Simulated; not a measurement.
# NH3, B3LYP: a self-consistent calculation at fixed positions

Program: an electronic-structure code (development build), plane waves with its own PAW datasets. The system is an isolated atom, molecule or cluster in a periodic box.

## Input

Lengths are in Å, energies in eV and positions fractional. Keys for the starting density, mixing and convergence are left out.

```yaml
crystal:
  lattice:
    - [9.677858, 0.0, 0.0]
    - [0.0, 8.521734, 0.0]
    - [0.0, 0.0, 8.823015]
  atoms:
    - { symbol: "N", position: [0.500859758, 0.457269615, 0.508177628], spin: 1.0 }
    - { symbol: H, position: [0.41442512, 0.494085227, 0.571437574] }
    - { symbol: H, position: [0.58557488, 0.478560546, 0.571766309] }
    - { symbol: H, position: [0.502656812, 0.542730385, 0.428233691] }
kpoints:
  mp_grid: { grid: [1, 1, 1], shift: [0, 0, 0] }
magnetization:
  spin_polarized: true
scf:
  occupations: { method: gaussian, width: 0.0145 }
hamiltonian:
  pseudopotentials: { kind: paw }
  xc: b3lyp
basis:
  ecutwfc: 420
total_charge: -1
```

## Result

- Free energy: -436.3089 eV per cell, -109.0772 eV per atom (its zero depends on the PAW datasets)
- Valence electrons: 9
- k-points at the start of the run: 1
- Spin: collinear, with every site's spin moment under 0.01 μB

Electrons near each atom are the smooth valence density's integral over a sphere (radii in Å: N 1.02, H 0.66). The spheres may overlap, only waves up to 11 Å⁻¹ are summed, and the values aren't ionic charges.

| Atom | Electrons |
|---|---|
| N 1 | 5.42 |
| H 2 | 0.90 |
| H 3 | 0.98 |
| H 4 | 0.98 |

Long-wave Fourier components of the smooth valence density, as its integral over the cell times exp(-iG·r), in electrons:

| h k l | d, Å | Re | Im |
|---|---|---|---|
| 1 0 0 | 9.678 | -7.47 | 0.04 |
| 0 0 1 | 8.823 | -7.39 | 0.65 |
| 0 1 0 | 8.522 | -7.41 | -1.24 |
| 1 0 1 | 6.520 | 6.88 | -0.50 |
| 1 0 -1 | 6.520 | 6.87 | 0.44 |
| 1 1 0 | 6.396 | 6.83 | 1.23 |
| 1 -1 0 | 6.396 | 6.76 | -1.29 |
| 0 1 1 | 6.130 | 6.88 | 0.70 |
| 0 1 -1 | 6.130 | 6.55 | 1.86 |
| 1 1 1 | 5.178 | -6.44 | -0.72 |
| 1 1 -1 | 5.178 | -6.12 | -1.66 |
| 1 -1 1 | 5.178 | -6.08 | 1.69 |
| 1 -1 -1 | 5.178 | -6.37 | 0.81 |
| 2 0 0 | 4.839 | 6.05 | -0.06 |

This state isn't known to be the ground state.
